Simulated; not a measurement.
# Bi4Eu2Au2, PBE: a self-consistent calculation at fixed positions

Program: an electronic-structure code (development build), plane waves with its own PAW datasets. The cell is a known structure type with other elements put in, at an estimated volume. It was generated, and needn't be a real material.

## Input

Lengths are in Å, energies in eV and positions fractional. Keys for the starting density, mixing and convergence are left out.

```yaml
crystal:
  lattice:
    - [4.650927, 0.0, 0.0]
    - [0.0, 4.650927, 0.0]
    - [0.0, 0.0, 9.927131]
  atoms:
    - { symbol: Bi, position: [0.25, 0.25, 0.81824] }
    - { symbol: Bi, position: [0.75, 0.75, 0.18176] }
    - { symbol: Eu, position: [0.75, 0.75, 0.7625], spin: 7.0 }
    - { symbol: Eu, position: [0.25, 0.25, 0.2375], spin: -7.0 }
    - { symbol: Bi, position: [0.75, 0.25, 0.5] }
    - { symbol: Bi, position: [0.25, 0.75, 0.5] }
    - { symbol: Au, position: [0.75, 0.25, 0.0] }
    - { symbol: Au, position: [0.25, 0.75, 0.0] }
kpoints:
  mp_grid: { grid: [4, 4, 2], shift: [0.5, 0.5, 0.0] }
magnetization:
  spin_polarized: true
scf:
  occupations: { method: fermi_dirac, width: 0.1233 }
hamiltonian:
  pseudopotentials: { kind: paw }
  xc: pbe
basis:
  ecutwfc: 420
```

## Result

- Free energy: -93422.3392 eV per cell, -11677.7924 eV per atom (its zero depends on the PAW datasets)
- Energy extrapolated to zero smearing: -93422.1710 eV per cell
- Valence electrons: 132
- k-points at the start of the run: 6
- Spin: collinear
- Total spin moment of the cell: about 0.0 μB

Electrons near each atom are the smooth valence density's integral over a sphere (radii in Å: Bi 1.40, Eu 1.40, Au 1.40). The spheres may overlap, only waves up to 11 Å⁻¹ are summed, and the values aren't ionic charges. The spin moments are the program's own, from other spheres that don't overlap.

| Atom | Electrons | Spin moment, μB |
|---|---|---|
| Bi 1 | 12.90 | -0.02 |
| Bi 2 | 12.90 | 0.02 |
| Eu 3 | 14.79 | 6.71 |
| Eu 4 | 14.79 | -6.71 |
| Bi 5 | 12.85 | 0.00 |
| Bi 6 | 12.85 | 0.00 |
| Au 7 | 17.85 | 0.00 |
| Au 8 | 17.85 | 0.00 |

Long-wave Fourier components of the smooth valence density, as its integral over the cell times exp(-iG·r), in electrons:

| h k l | d, Å | Re | Im |
|---|---|---|---|
| 0 0 1 | 9.927 | 22.3 | 0.00 |
| 0 0 2 | 4.964 | 13.2 | 0.00 |
| 0 1 1 | 4.212 | -5.35 | 0.00 |
| 0 1 -1 | 4.212 | 5.35 | 0.00 |
| 1 0 1 | 4.212 | -5.35 | 0.00 |
| 1 0 -1 | 4.212 | 5.35 | 0.00 |
| 0 1 2 | 3.394 | 10.1 | 0.00 |
| 0 1 -2 | 3.394 | -10.1 | 0.00 |
| 1 0 2 | 3.394 | 10.1 | 0.00 |
| 1 0 -2 | 3.394 | -10.1 | 0.00 |
| 0 0 3 | 3.309 | -13.6 | 0.00 |
| 1 1 0 | 3.289 | 4.53 | 0.00 |
| 1 -1 0 | 3.289 | -4.53 | 0.00 |
| 1 1 1 | 3.122 | -0.59 | 0.00 |

This state isn't known to be the ground state.
